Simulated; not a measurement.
# O6IrNa2H6, a composed functional: a self-consistent calculation at fixed positions

Program: an electronic-structure code (development build), plane waves with its own PAW datasets. The cell is a known structure type with other elements put in, at an estimated volume. It was generated, and needn't be a real material.

## Input

Lengths are in Å, energies in eV and positions fractional. Keys for the starting density, mixing and convergence are left out.

```yaml
crystal:
  lattice:
    - [2.931531, 5.077556, 0.0]
    - [-2.931531, 5.077556, 0.0]
    - [0.0, 0.0, 4.781145]
  atoms:
    - { symbol: O, position: [0.296, 0.727, 0.256] }
    - { symbol: O, position: [0.977, 0.296, 0.256] }
    - { symbol: O, position: [0.727, 0.977, 0.256] }
    - { symbol: O, position: [0.704, 0.273, 0.744] }
    - { symbol: O, position: [0.023, 0.704, 0.744] }
    - { symbol: O, position: [0.273, 0.023, 0.744] }
    - { symbol: Ir, position: [0.0, 0.0, 0.0] }
    - { symbol: Na, position: [0.3333, 0.3334, 0.0] }
    - { symbol: Na, position: [0.6667, 0.6666, 0.0] }
    - { symbol: H, position: [0.346, 0.803, 0.404] }
    - { symbol: H, position: [0.851, 0.346, 0.404] }
    - { symbol: H, position: [0.803, 0.851, 0.404] }
    - { symbol: H, position: [0.654, 0.197, 0.596] }
    - { symbol: H, position: [0.149, 0.654, 0.596] }
    - { symbol: H, position: [0.197, 0.149, 0.596] }
kpoints:
  mp_grid: { grid: [4, 4, 4], shift: [0.0, 0.0, 0.5] }
magnetization:
  spin_polarized: false
scf:
  occupations: { method: fermi_dirac, width: 0.0108 }
  lower_state_search: "off"
hamiltonian:
  pseudopotentials: { kind: paw }
  xc: { exchange: r2scan, correlation: pbe }
basis:
  ecutwfc: 500
```

## Result

- Free energy: -18433.2990 eV per cell, -1228.8866 eV per atom (its zero depends on the PAW datasets)
- Energy extrapolated to zero smearing: -18433.2965 eV per cell
- Valence electrons: 77
- k-points at the start of the run: 32
- Spin: not polarised

Electrons near each atom are the smooth valence density's integral over a sphere (radii in Å: O 0.95, Ir 1.40, Na 1.40, H 0.66). The spheres may overlap, only waves up to 11 Å⁻¹ are summed, and the values aren't ionic charges.

| Atom | Electrons |
|---|---|
| O 1 | 5.88 |
| O 2 | 5.88 |
| O 3 | 5.88 |
| O 4 | 5.88 |
| O 5 | 5.88 |
| O 6 | 5.88 |
| Ir 7 | 16.01 |
| Na 8 | 8.35 |
| Na 9 | 8.35 |
| H 10 | 1.09 |
| H 11 | 1.09 |
| H 12 | 1.09 |
| H 13 | 1.09 |
| H 14 | 1.09 |
| H 15 | 1.09 |

Long-wave Fourier components of the smooth valence density, as its integral over the cell times exp(-iG·r), in electrons:

| h k l | d, Å | Re | Im |
|---|---|---|---|
| 0 1 0 | 5.078 | 12.5 | 0.00 |
| 1 0 0 | 5.078 | 12.6 | 0.00 |
| 1 1 0 | 5.078 | 12.6 | 0.00 |
| 0 0 1 | 4.781 | 24.0 | 0.00 |
| 0 1 1 | 3.481 | 5.73 | 0.00 |
| 0 1 -1 | 3.481 | 1.06 | 0.00 |
| 1 0 1 | 3.481 | 5.74 | 0.00 |
| 1 0 -1 | 3.481 | 1.06 | 0.00 |
| 1 1 1 | 3.481 | 1.06 | 0.00 |
| 1 1 -1 | 3.481 | 5.74 | 0.00 |
| 1 -1 0 | 2.932 | 9.84 | 0.00 |
| 1 2 0 | 2.932 | 9.84 | 0.00 |
| 2 1 0 | 2.932 | 9.84 | 0.00 |
| 0 2 0 | 2.539 | -5.90 | 0.00 |

This state isn't known to be the ground state.
